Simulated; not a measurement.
# N6Lu3Si6, PBE: a self-consistent calculation at fixed positions

Program: an electronic-structure code (development build), plane waves with its own PAW datasets. The cell is a slab in vacuum. It was generated, and needn't be a real material.

## Input

Lengths are in Å, energies in eV and positions fractional. Keys for the starting density, mixing and convergence are left out.

```yaml
crystal:
  lattice:
    - [3.739719, 0.0, 0.0]
    - [0.037053, -3.583973, 0.0]
    - [0.0, 0.0, 23.305681]
  atoms:
    - { symbol: "N", position: [0.578551, 0.985431, 0.125763] }
    - { symbol: "N", position: [0.059825, 0.41268, 0.33085] }
    - { symbol: "N", position: [0.565204, 0.841869, 0.528357] }
    - { symbol: "N", position: [0.041891, 0.539379, 0.12324] }
    - { symbol: "N", position: [0.545598, 0.93964, 0.327238] }
    - { symbol: "N", position: [0.008629, 0.366333, 0.53243] }
    - { symbol: Lu, position: [0.019117, 0.063941, 0.027156] }
    - { symbol: Lu, position: [0.532575, 0.478665, 0.227163] }
    - { symbol: Lu, position: [0.041128, 0.898413, 0.431205] }
    - { symbol: Si, position: [0.522759, 0.53361, 0.073291] }
    - { symbol: Si, position: [0.06394, 0.95883, 0.27323] }
    - { symbol: Si, position: [0.515723, 0.359215, 0.479963] }
    - { symbol: Si, position: [0.050005, 0.000861, 0.174353] }
    - { symbol: Si, position: [0.556888, 0.434964, 0.382686] }
    - { symbol: Si, position: [0.004442, 0.824731, 0.581379] }
kpoints:
  mp_grid: { grid: [5, 5, 1], shift: [0.5, 0.0, 0.0] }
magnetization:
  spin_polarized: false
scf:
  occupations: { method: fermi_dirac }
  lower_state_search: "off"
hamiltonian:
  pseudopotentials: { kind: paw }
  xc: pbe
basis:
  ecutwfc: 420
```

## Result

- Free energy: -50306.9355 eV per cell, -3353.7957 eV per atom (its zero depends on the PAW datasets)
- Energy extrapolated to zero smearing: -50306.7866 eV per cell
- Valence electrons: 129
- k-points at the start of the run: 13
- Spin: not polarised

Electrons near each atom are the smooth valence density's integral over a sphere (radii in Å: N 1.02, Lu 1.40, Si 1.40). The spheres may overlap, only waves up to 11 Å⁻¹ are summed, and the values aren't ionic charges.

| Atom | Electrons |
|---|---|
| N 1 | 4.72 |
| N 2 | 4.63 |
| N 3 | 4.69 |
| N 4 | 4.72 |
| N 5 | 4.62 |
| N 6 | 4.68 |
| Lu 7 | 22.87 |
| Lu 8 | 23.06 |
| Lu 9 | 23.06 |
| Si 10 | 3.56 |
| Si 11 | 3.63 |
| Si 12 | 3.72 |
| Si 13 | 3.72 |
| Si 14 | 3.64 |
| Si 15 | 3.17 |

Long-wave Fourier components of the smooth valence density, as its integral over the cell times exp(-iG·r), in electrons:

| h k l | d, Å | Re | Im |
|---|---|---|---|
| 0 0 1 | 23.306 | -7.47 | -63.3 |
| 0 0 2 | 11.653 | 21.4 | -5.22 |
| 0 0 3 | 7.769 | -3.34 | -13.9 |
| 0 0 4 | 5.826 | 25.3 | 3.21 |
| 0 0 5 | 4.661 | 23.5 | -30.3 |
| 0 0 6 | 3.884 | -10.7 | -20.1 |
| 1 0 0 | 3.740 | 19.1 | -1.70 |
| 1 0 1 | 3.692 | 0.39 | 9.18 |
| 1 0 -1 | 3.692 | -1.45 | -5.75 |
| 0 1 0 | 3.584 | 13.4 | 2.70 |
| 1 0 2 | 3.561 | 48.0 | 3.02 |
| 1 0 -2 | 3.561 | 38.3 | -15.7 |
| 0 1 1 | 3.542 | 2.17 | -8.31 |
| 0 1 -1 | 3.542 | 0.85 | -23.9 |

This state isn't known to be the ground state.
